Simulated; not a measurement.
# YBa2Cu4O8, PBE +U: a self-consistent calculation at fixed positions

Program: an electronic-structure code (development build), plane waves with its own PAW datasets. The cell matches entry 1000031 of the Crystallography Open Database, at 0.976 times its volume per atom.

## Input

Lengths are in Å, energies in eV and positions fractional. Keys for the starting density, mixing and convergence are left out.

```yaml
crystal:
  lattice:
    - [-3.8095776, 0.0, 0.0]
    - [0.0, -1.9199668, 13.50687813]
    - [0.0, 1.9199668, 13.50687813]
  atoms:
    - { symbol: "Y", position: [0.5, 0.5, 0.5] }
    - { symbol: Ba, position: [0.5, 0.63502, 0.63502] }
    - { symbol: Ba, position: [0.5, 0.36498, 0.36498] }
    - { symbol: Cu, position: [0.0, 0.21296, 0.21296], spin: 1.0 }
    - { symbol: Cu, position: [0.0, 0.78704, 0.78704], spin: 1.0 }
    - { symbol: Cu, position: [0.0, 0.06138, 0.06138], spin: -1.0 }
    - { symbol: Cu, position: [0.0, 0.93862, 0.93862], spin: -1.0 }
    - { symbol: O, position: [0.0, 0.14562, 0.14562] }
    - { symbol: O, position: [0.0, 0.85438, 0.85438] }
    - { symbol: O, position: [0.5, 0.05253, 0.05253] }
    - { symbol: O, position: [0.5, 0.94747, 0.94747] }
    - { symbol: O, position: [0.0, 0.55214, 0.55214] }
    - { symbol: O, position: [0.0, 0.44786, 0.44786] }
    - { symbol: O, position: [0.0, 0.71822, 0.71822] }
    - { symbol: O, position: [0.0, 0.28178, 0.28178] }
kpoints:
  mp_grid: { grid: [5, 5, 5], shift: [0.0, 0.0, 0.0] }
magnetization:
  spin_polarized: true
scf:
  occupations: { method: fermi_dirac, width: 0.0409 }
hamiltonian:
  pseudopotentials: { kind: paw }
  xc: pbe
  hubbard:
    projectors: all-electron-ortho-atomic
    sites: [{ species: Cu, l: d, u_eff: 3.1 }]
basis:
  ecutwfc: 420
```

## Result

- Free energy: -46789.9993 eV per cell, -3119.3333 eV per atom (its zero depends on the PAW datasets)
- Energy extrapolated to zero smearing: -46789.9926 eV per cell
- Valence electrons: 155
- k-points at the start of the run: 63 (the crystal's symmetry wasn't imposed)
- Spin: collinear
- Total spin moment of the cell: about 0.4 μB

Electrons near each atom are the smooth valence density's integral over a sphere (radii in Å: Y 1.40, Ba 1.40, Cu 1.40, O 0.95). The spheres may overlap, only waves up to 11 Å⁻¹ are summed, and the values aren't ionic charges. The spin moments are the program's own, from other spheres that don't overlap.

| Atom | Electrons | Spin moment, μB |
|---|---|---|
| Y 1 | 9.02 | 0.00 |
| Ba 2 | 7.40 | 0.00 |
| Ba 3 | 7.40 | 0.00 |
| Cu 4 | 19.52 | 0.13 |
| Cu 5 | 19.52 | 0.13 |
| Cu 6 | 19.29 | 0.01 |
| Cu 7 | 19.29 | 0.01 |
| O 8 | 5.66 | 0.02 |
| O 9 | 5.66 | 0.02 |
| O 10 | 5.69 | 0.00 |
| O 11 | 5.69 | 0.00 |
| O 12 | 5.70 | 0.01 |
| O 13 | 5.70 | 0.01 |
| O 14 | 5.65 | 0.02 |
| O 15 | 5.65 | 0.02 |

Long-wave Fourier components of the smooth valence density, as its integral over the cell times exp(-iG·r), in electrons:

| h k l | d, Å | Re | Im |
|---|---|---|---|
| 0 1 1 | 13.507 | 6.34 | 0.00 |
| 0 2 2 | 6.753 | 19.9 | 0.00 |
| 0 3 3 | 4.502 | -21.0 | 0.00 |
| 1 0 0 | 3.810 | 67.0 | 0.00 |
| 0 0 1 | 3.802 | 27.6 | 0.00 |
| 0 1 0 | 3.802 | 27.6 | 0.00 |
| 1 1 1 | 3.667 | -22.4 | 0.00 |
| 1 -1 -1 | 3.667 | -22.4 | 0.00 |
| 0 1 2 | 3.532 | -9.85 | 0.00 |
| 0 2 1 | 3.532 | -9.85 | 0.00 |
| 0 4 4 | 3.377 | -37.7 | 0.00 |
| 1 2 2 | 3.318 | 19.2 | 0.00 |
| 1 -2 -2 | 3.318 | 19.2 | 0.00 |
| 0 2 3 | 3.130 | 5.40 | 0.00 |

This state isn't known to be the ground state.
